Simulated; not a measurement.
# BiFe, PBE: a self-consistent calculation at fixed positions

Program: an electronic-structure code (development build), plane waves with its own PAW datasets. The cell is a known structure type with other elements put in, at an estimated volume. It was generated, and needn't be a real material.

## Input

Lengths are in Å, energies in eV and positions fractional. Keys for the starting density, mixing and convergence are left out.

```yaml
crystal:
  lattice:
    - [0.0, 2.888419, 2.888419]
    - [2.888419, 0.0, 2.888419]
    - [2.888419, 2.888419, 0.0]
  atoms:
    - { symbol: Bi, position: [0.0, 0.0, 0.0] }
    - { symbol: Fe, position: [0.5, 0.5, 0.5] }
kpoints:
  mp_grid: { grid: [5, 5, 5], shift: [0.0, 0.0, 0.0] }
magnetization:
  spin_polarized: false
scf:
  occupations: { method: gaussian, width: 0.0512 }
  lower_state_search: "off"
hamiltonian:
  pseudopotentials: { kind: paw }
  xc: pbe
basis:
  ecutwfc: 420
```

## Result

- Free energy: -16874.7518 eV per cell, -8437.3759 eV per atom (its zero depends on the PAW datasets)
- Energy extrapolated to zero smearing: -16874.7457 eV per cell
- Valence electrons: 31
- k-points at the start of the run: 10
- Spin: not polarised

Electrons near each atom are the smooth valence density's integral over a sphere (radii in Å: Bi 1.40, Fe 1.40). The spheres may overlap, only waves up to 11 Å⁻¹ are summed, and the values aren't ionic charges.

| Atom | Electrons |
|---|---|
| Bi 1 | 12.79 |
| Fe 2 | 15.25 |

Long-wave Fourier components of the smooth valence density, as its integral over the cell times exp(-iG·r), in electrons:

| h k l | d, Å | Re | Im |
|---|---|---|---|
| 0 0 1 | 3.335 | -3.34 | 0.00 |
| 0 1 0 | 3.335 | -3.34 | 0.00 |
| 1 0 0 | 3.335 | -3.34 | 0.00 |
| 1 1 1 | 3.335 | -3.34 | 0.00 |
| 0 1 1 | 2.888 | 18.7 | 0.00 |
| 1 0 1 | 2.888 | 18.7 | 0.00 |
| 1 1 0 | 2.888 | 18.7 | 0.00 |
| 0 1 -1 | 2.042 | 13.2 | 0.00 |
| 1 0 -1 | 2.042 | 13.2 | 0.00 |
| 1 1 2 | 2.042 | 13.2 | 0.00 |
| 1 2 1 | 2.042 | 13.2 | 0.00 |
| 1 -1 0 | 2.042 | 13.2 | 0.00 |
| 2 1 1 | 2.042 | 13.2 | 0.00 |
| 1 1 -1 | 1.742 | -4.03 | 0.00 |

This state isn't known to be the ground state.
